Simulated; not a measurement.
# Ge4Zr2, PBE: a self-consistent calculation at fixed positions

Program: an electronic-structure code (development build), plane waves with its own PAW datasets. The cell matches entry 2310672 of the Crystallography Open Database, at 1.010 times its volume per atom.

## Input

Lengths are in Å, energies in eV and positions fractional. Keys for the starting density, mixing and convergence are left out.

```yaml
crystal:
  lattice:
    - [3.802073, 0.0, 0.0]
    - [1.901036, -7.512739, 0.0]
    - [0.0, 0.0, -3.773276]
  atoms:
    - { symbol: Ge, position: [0.75, 0.5, 0.75] }
    - { symbol: Ge, position: [0.25, 0.5, 0.25] }
    - { symbol: Zr, position: [0.106, 0.788, 0.75] }
    - { symbol: Zr, position: [0.894, 0.212, 0.25] }
    - { symbol: Ge, position: [0.441, 0.118, 0.75] }
    - { symbol: Ge, position: [0.559, 0.882, 0.25] }
kpoints:
  mp_grid: { grid: [5, 3, 5], shift: [0.0, 0.5, 0.0] }
magnetization:
  spin_polarized: false
scf:
  occupations: { method: fermi_dirac }
  lower_state_search: "off"
hamiltonian:
  pseudopotentials: { kind: paw }
  xc: pbe
basis:
  ecutwfc: 420
```

## Result

- Free energy: -25551.2722 eV per cell, -4258.5454 eV per atom (its zero depends on the PAW datasets)
- Energy extrapolated to zero smearing: -25551.2471 eV per cell
- Valence electrons: 80
- k-points at the start of the run: 24
- Spin: not polarised

Electrons near each atom are the smooth valence density's integral over a sphere (radii in Å: Ge 1.40, Zr 1.40). The spheres may overlap, only waves up to 11 Å⁻¹ are summed, and the values aren't ionic charges.

| Atom | Electrons |
|---|---|
| Ge 1 | 13.09 |
| Ge 2 | 13.09 |
| Zr 3 | 10.13 |
| Zr 4 | 10.13 |
| Ge 5 | 13.19 |
| Ge 6 | 13.19 |

Long-wave Fourier components of the smooth valence density, as its integral over the cell times exp(-iG·r), in electrons:

| h k l | d, Å | Re | Im |
|---|---|---|---|
| 0 1 0 | 7.513 | -1.88 | 0.00 |
| 0 2 0 | 3.756 | 10.3 | 0.00 |
| 1 0 0 | 3.686 | -8.52 | 0.00 |
| 1 1 0 | 3.686 | -8.52 | 0.00 |
| 0 1 1 | 3.372 | 0.91 | 0.00 |
| 0 1 -1 | 3.372 | -0.91 | 0.00 |
| 1 2 0 | 3.028 | -13.6 | 0.00 |
| 1 -1 0 | 3.028 | -13.6 | 0.00 |
| 0 2 1 | 2.662 | 13.4 | 0.00 |
| 0 2 -1 | 2.662 | -13.4 | 0.00 |
| 1 0 1 | 2.637 | -5.26 | 0.00 |
| 1 0 -1 | 2.637 | 5.26 | 0.00 |
| 1 1 1 | 2.637 | 5.26 | 0.00 |
| 1 1 -1 | 2.637 | -5.26 | 0.00 |

This state isn't known to be the ground state.
